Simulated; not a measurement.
# CrAsO4, HSE06: a self-consistent calculation at fixed positions

Program: an electronic-structure code (development build), plane waves with its own PAW datasets. The cell is a known structure type with other elements put in, then strained and with its atoms displaced. It was generated, and needn't be a real material.

## Input

Lengths are in Å, energies in eV and positions fractional. Keys for the starting density, mixing and convergence are left out.

```yaml
crystal:
  lattice:
    - [-2.4121, 2.393431, 3.239726]
    - [2.390171, -2.399748, 3.228205]
    - [2.401949, 2.389597, -3.244387]
  atoms:
    - { symbol: Cr, position: [0.997724, 0.02245, 0.02698], spin: 3.0 }
    - { symbol: As, position: [0.251971, 0.747072, 0.502592] }
    - { symbol: O, position: [0.388569, 0.358737, 0.51397] }
    - { symbol: O, position: [0.623653, 0.148061, 0.013596] }
    - { symbol: O, position: [0.852298, 0.906063, 0.507215] }
    - { symbol: O, position: [0.091664, 0.576573, 0.918848] }
kpoints:
  mp_grid: { grid: [5, 5, 5], shift: [0, 0, 0] }
magnetization:
  spin_polarized: true
scf:
  occupations: { method: fermi_dirac }
hamiltonian:
  pseudopotentials: { kind: paw }
  xc: hse06
basis:
  ecutwfc: 420
```

## Result

- Free energy: -10495.7504 eV per cell, -1749.2917 eV per atom (its zero depends on the PAW datasets)
- Energy extrapolated to zero smearing: -10495.7498 eV per cell
- Valence electrons: 53
- k-points at the start of the run: 63
- Spin: collinear
- Total spin moment of the cell: about 1.0 μB

Electrons near each atom are the smooth valence density's integral over a sphere (radii in Å: Cr 1.40, As 1.40, O 0.95). The spheres may overlap, only waves up to 11 Å⁻¹ are summed, and the values aren't ionic charges. The spin moments are the program's own, from other spheres that don't overlap.

| Atom | Electrons | Spin moment, μB |
|---|---|---|
| Cr 1 | 13.98 | 1.88 |
| As 2 | 14.17 | -0.05 |
| O 3 | 5.62 | -0.22 |
| O 4 | 5.63 | -0.18 |
| O 5 | 5.53 | -0.34 |
| O 6 | 5.47 | -0.51 |

Long-wave Fourier components of the smooth valence density, as its integral over the cell times exp(-iG·r), in electrons:

| h k l | d, Å | Re | Im |
|---|---|---|---|
| 1 0 -1 | 3.863 | 9.42 | 11.2 |
| 0 1 -1 | 3.849 | 10.1 | -9.25 |
| 1 0 0 | 3.842 | 10.1 | -9.41 |
| 0 1 0 | 3.838 | 9.64 | 6.87 |
| 1 -1 0 | 3.393 | -1.08 | 2.24 |
| 0 0 1 | 3.378 | -1.42 | 1.01 |
| 1 1 -1 | 3.234 | 0.02 | 0.19 |
| 1 -1 -1 | 2.396 | 1.98 | 2.57 |
| 1 -1 1 | 2.392 | 1.99 | -2.24 |
| 2 0 -1 | 2.345 | 16.8 | -12.8 |
| 1 1 -2 | 2.343 | 16.6 | 15.8 |
| 0 2 -1 | 2.337 | 15.3 | -14.4 |
| 1 1 0 | 2.329 | 14.7 | 13.0 |
| 2 -1 -1 | 2.040 | 9.23 | -5.21 |

This state isn't known to be the ground state. A hybrid can settle in a wrong state on a partly filled d or f shell, so these values are doubtful.
